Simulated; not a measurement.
# Li3BrO, BLYP: a self-consistent calculation at fixed positions

Program: an electronic-structure code (development build), plane waves with its own PAW datasets. The cell is a crystal's, with a point defect. It was generated, and needn't be a real material.

## Input

Lengths are in Å, energies in eV and positions fractional. Keys for the starting density, mixing and convergence are left out.

```yaml
crystal:
  lattice:
    - [4.066776, 0.000704, -0.036836]
    - [0.000704, 4.113605, 0.018457]
    - [-0.036836, 0.018457, 4.108833]
  atoms:
    - { symbol: Li, position: [0.496474, 0.973915, 0.029124] }
    - { symbol: Li, position: [0.035747, 0.436878, 0.988535] }
    - { symbol: Br, position: [0.005746, 0.980969, 0.52241] }
    - { symbol: Li, position: [0.518365, 0.447722, 0.501376] }
    - { symbol: O, position: [0.02012, 0.045361, 0.986628] }
kpoints:
  mp_grid: { grid: [5, 5, 5], shift: [0.0, 0.0, 0.0] }
magnetization:
  spin_polarized: false
scf:
  occupations: { method: cold, width: 0.0272 }
  lower_state_search: "off"
hamiltonian:
  pseudopotentials: { kind: paw }
  xc: blyp
basis:
  ecutwfc: 420
```

## Result

- Free energy: -3978.5799 eV per cell, -795.7160 eV per atom (its zero depends on the PAW datasets)
- Energy extrapolated to zero smearing: -3978.5799 eV per cell
- Valence electrons: 22
- k-points at the start of the run: 63
- Spin: not polarised

Electrons near each atom are the smooth valence density's integral over a sphere (radii in Å: Li 1.40, Br 1.40, O 0.95). The spheres may overlap, only waves up to 11 Å⁻¹ are summed, and the values aren't ionic charges.

| Atom | Electrons |
|---|---|
| Li 1 | 2.99 |
| Li 2 | 3.94 |
| Br 3 | 6.37 |
| Li 4 | 2.56 |
| O 5 | 5.75 |

Long-wave Fourier components of the smooth valence density, as its integral over the cell times exp(-iG·r), in electrons:

| h k l | d, Å | Re | Im |
|---|---|---|---|
| 0 1 0 | 4.114 | 7.30 | -2.15 |
| 0 0 1 | 4.108 | 3.25 | 0.77 |
| 1 0 0 | 4.066 | 7.16 | -1.10 |
| 0 1 1 | 2.920 | 3.48 | -1.21 |
| 1 0 -1 | 2.916 | 3.35 | -2.28 |
| 0 1 -1 | 2.894 | 3.15 | -1.64 |
| 1 1 0 | 2.893 | 4.88 | -1.85 |
| 1 -1 0 | 2.891 | 5.34 | 0.86 |
| 1 0 1 | 2.864 | 3.53 | 0.01 |
| 1 -1 -1 | 2.386 | -2.20 | 2.02 |
| 1 1 -1 | 2.372 | -2.97 | -3.23 |
| 1 1 1 | 2.358 | -2.81 | -1.90 |
| 1 -1 1 | 2.343 | -2.22 | 3.38 |
| 0 2 0 | 2.057 | 7.01 | 0.99 |

This state isn't known to be the ground state.
